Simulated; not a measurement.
# Bi2Sb2O8, PBE: a self-consistent calculation at fixed positions

Program: an electronic-structure code (development build), plane waves with its own PAW datasets. The cell matches entry 1558107 of the Crystallography Open Database, at 0.989 times its volume per atom.

## Input

Lengths are in Å, energies in eV and positions fractional. Keys for the starting density, mixing and convergence are left out.

```yaml
crystal:
  lattice:
    - [0.0, 4.86045, 0.0]
    - [5.43174, 0.0, 0.0]
    - [-1.580762, 2.430225, -5.780342]
  atoms:
    - { symbol: Bi, position: [0.7625, 0.75, 0.5] }
    - { symbol: Bi, position: [0.2375, 0.25, 0.5] }
    - { symbol: Sb, position: [0.0, 0.0, 0.0] }
    - { symbol: Sb, position: [0.5, 0.5, 0.0] }
    - { symbol: O, position: [0.996, 0.966, 0.69] }
    - { symbol: O, position: [0.186, 0.534, 0.31] }
    - { symbol: O, position: [0.004, 0.034, 0.31] }
    - { symbol: O, position: [0.814, 0.466, 0.69] }
    - { symbol: O, position: [0.354, 0.178, 0.876] }
    - { symbol: O, position: [0.73, 0.322, 0.124] }
    - { symbol: O, position: [0.646, 0.822, 0.124] }
    - { symbol: O, position: [0.27, 0.678, 0.876] }
kpoints:
  mp_grid: { grid: [4, 4, 3], shift: [0.0, 0.0, 0.0] }
magnetization:
  spin_polarized: false
scf:
  occupations: { method: fermi_dirac }
  lower_state_search: "off"
hamiltonian:
  pseudopotentials: { kind: paw }
  xc: pbe
basis:
  ecutwfc: 420
```

## Result

- Free energy: -42297.2216 eV per cell, -3524.7685 eV per atom (its zero depends on the PAW datasets)
- Energy extrapolated to zero smearing: -42297.2216 eV per cell
- Valence electrons: 108
- k-points at the start of the run: 26
- Spin: not polarised

Electrons near each atom are the smooth valence density's integral over a sphere (radii in Å: Bi 1.40, Sb 1.40, O 0.95). The spheres may overlap, only waves up to 11 Å⁻¹ are summed, and the values aren't ionic charges.

| Atom | Electrons |
|---|---|
| Bi 1 | 12.81 |
| Bi 2 | 12.81 |
| Sb 3 | 13.98 |
| Sb 4 | 13.98 |
| O 5 | 5.79 |
| O 6 | 5.79 |
| O 7 | 5.79 |
| O 8 | 5.79 |
| O 9 | 5.77 |
| O 10 | 5.77 |
| O 11 | 5.77 |
| O 12 | 5.77 |

Long-wave Fourier components of the smooth valence density, as its integral over the cell times exp(-iG·r), in electrons:

| h k l | d, Å | Re | Im |
|---|---|---|---|
| 0 0 1 | 5.780 | 8.35 | 0.00 |
| 1 0 0 | 4.481 | 8.57 | 0.00 |
| 1 0 1 | 4.481 | -8.57 | 0.00 |
| 1 1 0 | 3.591 | 8.77 | 0.00 |
| 1 -1 1 | 3.591 | 8.77 | 0.00 |
| 1 1 1 | 3.245 | 35.3 | 0.00 |
| 1 -1 0 | 3.245 | 35.3 | 0.00 |
| 1 0 2 | 3.020 | 13.9 | 0.00 |
| 1 0 -1 | 3.020 | -13.9 | 0.00 |
| 0 0 2 | 2.890 | 19.4 | 0.00 |
| 1 1 -1 | 2.887 | 26.2 | 0.00 |
| 1 -1 2 | 2.887 | 26.2 | 0.00 |
| 0 2 -1 | 2.665 | 14.0 | 0.00 |
| 0 2 0 | 2.620 | 6.80 | 0.00 |

This state isn't known to be the ground state.
